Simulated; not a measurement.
# Au2Yb2Sb2, PBE: a self-consistent calculation at fixed positions

Program: an electronic-structure code (development build), plane waves with its own PAW datasets. The cell is strained, with displaced atoms. It was generated, and needn't be a real material.

## Input

Lengths are in Å, energies in eV and positions fractional. Keys for the starting density, mixing and convergence are left out.

```yaml
crystal:
  lattice:
    - [4.597427, -0.042859, 0.076127]
    - [-2.335831, 4.109657, -0.06039]
    - [0.126877, -0.042966, 7.691667]
  atoms:
    - { symbol: Au, position: [0.370401, 0.660891, 0.026897] }
    - { symbol: Au, position: [0.634011, 0.302024, 0.570636] }
    - { symbol: Yb, position: [0.994615, 0.983734, 0.260901] }
    - { symbol: Yb, position: [0.017091, 0.006391, 0.762397] }
    - { symbol: Sb, position: [0.305514, 0.653766, 0.488108] }
    - { symbol: Sb, position: [0.643957, 0.306193, 0.969502] }
kpoints:
  mp_grid: { grid: [5, 5, 3], shift: [0.0, 0.5, 0.0] }
magnetization:
  spin_polarized: false
scf:
  occupations: { method: fermi_dirac, width: 0.0663 }
hamiltonian:
  pseudopotentials: { kind: paw }
  xc: pbe
basis:
  ecutwfc: 420
```

## Result

- Free energy: -66861.9106 eV per cell, -11143.6518 eV per atom (its zero depends on the PAW datasets)
- Energy extrapolated to zero smearing: -66861.8937 eV per cell
- Valence electrons: 116
- k-points at the start of the run: 38
- Spin: not polarised

Electrons near each atom are the smooth valence density's integral over a sphere (radii in Å: Au 1.40, Yb 1.40, Sb 1.40). The spheres may overlap, only waves up to 11 Å⁻¹ are summed, and the values aren't ionic charges.

| Atom | Electrons |
|---|---|
| Au 1 | 17.95 |
| Au 2 | 17.95 |
| Yb 3 | 22.01 |
| Yb 4 | 22.11 |
| Sb 5 | 13.23 |
| Sb 6 | 13.30 |

Long-wave Fourier components of the smooth valence density, as the integral over the cell of the density times exp(-iG·r), in electrons:

| h k l | d, Å | Re | Im |
|---|---|---|---|
| 0 0 1 | 7.688 | 1.43 | 6.16 |
| 0 1 0 | 4.088 | 15.6 | -1.54 |
| 1 -1 0 | 4.037 | 15.1 | -1.55 |
| 1 0 0 | 3.975 | 7.87 | -2.82 |
| 0 0 2 | 3.844 | 5.47 | -4.51 |
| 1 -1 1 | 3.626 | 13.0 | 3.80 |
| 0 1 -1 | 3.625 | -13.2 | 5.64 |
| 0 1 1 | 3.593 | 11.8 | 4.04 |
| 1 0 1 | 3.565 | -9.13 | -4.78 |
| 1 -1 -1 | 3.525 | -5.94 | 9.35 |
| 1 0 -1 | 3.498 | 2.06 | 1.80 |
| 1 -1 2 | 2.833 | -48.3 | 13.7 |
| 0 1 -2 | 2.815 | -43.2 | -6.69 |
| 1 0 2 | 2.796 | -47.7 | 7.50 |

This state isn't known to be the ground state.
